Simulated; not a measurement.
# Cu4BaAs2, PBE: a self-consistent calculation at fixed positions

Program: an electronic-structure code (development build), plane waves with its own PAW datasets. The cell is strained, with displaced atoms. It was generated, and needn't be a real material.

## Input

Lengths are in Å, energies in eV and positions fractional. Keys for the starting density, mixing and convergence are left out.

```yaml
crystal:
  lattice:
    - [2.15235, 3.73791, -0.001171]
    - [-2.16526, 3.745363, 0.005614]
    - [-0.00877, -2.489482, 8.267395]
  atoms:
    - { symbol: Cu, position: [0.131259, 0.156659, 0.461421] }
    - { symbol: Cu, position: [0.793362, 0.86119, 0.56596] }
    - { symbol: Cu, position: [0.368855, 0.464085, 0.31485] }
    - { symbol: Cu, position: [0.527895, 0.518316, 0.669963] }
    - { symbol: Ba, position: [0.990686, 0.972003, 0.988754] }
    - { symbol: As, position: [0.219311, 0.249592, 0.728278] }
    - { symbol: As, position: [0.782795, 0.736205, 0.257785] }
kpoints:
  mp_grid: { grid: [5, 5, 2], shift: [0.5, 0.0, 0.0] }
magnetization:
  spin_polarized: false
scf:
  occupations: { method: fermi_dirac }
  lower_state_search: "off"
hamiltonian:
  pseudopotentials: { kind: paw }
  xc: pbe
basis:
  ecutwfc: 420
```

## Result

- Free energy: -42164.2235 eV per cell, -6023.4605 eV per atom (its zero depends on the PAW datasets)
- Energy extrapolated to zero smearing: -42164.2034 eV per cell
- Valence electrons: 116
- k-points at the start of the run: 26
- Spin: not polarised

Electrons near each atom are the smooth valence density's integral over a sphere (radii in Å: Cu 1.40, Ba 1.40, As 1.40). The spheres may overlap, only waves up to 11 Å⁻¹ are summed, and the values aren't ionic charges.

| Atom | Electrons |
|---|---|
| Cu 1 | 18.60 |
| Cu 2 | 18.51 |
| Cu 3 | 18.59 |
| Cu 4 | 18.56 |
| Ba 5 | 7.42 |
| As 6 | 14.34 |
| As 7 | 14.20 |

Long-wave Fourier components of the smooth valence density, as its integral over the cell times exp(-iG·r), in electrons:

| h k l | d, Å | Re | Im |
|---|---|---|---|
| 0 0 1 | 8.269 | -44.6 | 2.67 |
| 0 0 2 | 4.134 | -12.6 | -7.65 |
| 0 1 0 | 3.705 | -8.48 | -1.98 |
| 1 1 -1 | 3.699 | -3.03 | -2.88 |
| 1 0 0 | 3.691 | -2.09 | -5.00 |
| 1 1 0 | 3.583 | -7.45 | 7.04 |
| 0 1 -1 | 3.582 | -9.05 | 0.30 |
| 1 0 -1 | 3.578 | 1.57 | 6.25 |
| 0 1 1 | 3.211 | 8.56 | 7.17 |
| 1 1 -2 | 3.202 | 0.30 | -9.73 |
| 1 0 1 | 3.196 | 0.62 | -2.60 |
| 1 1 1 | 2.989 | 16.4 | 4.26 |
| 1 0 -2 | 2.987 | 3.63 | -0.87 |
| 0 1 -2 | 2.984 | 21.2 | -0.67 |

This state isn't known to be the ground state.
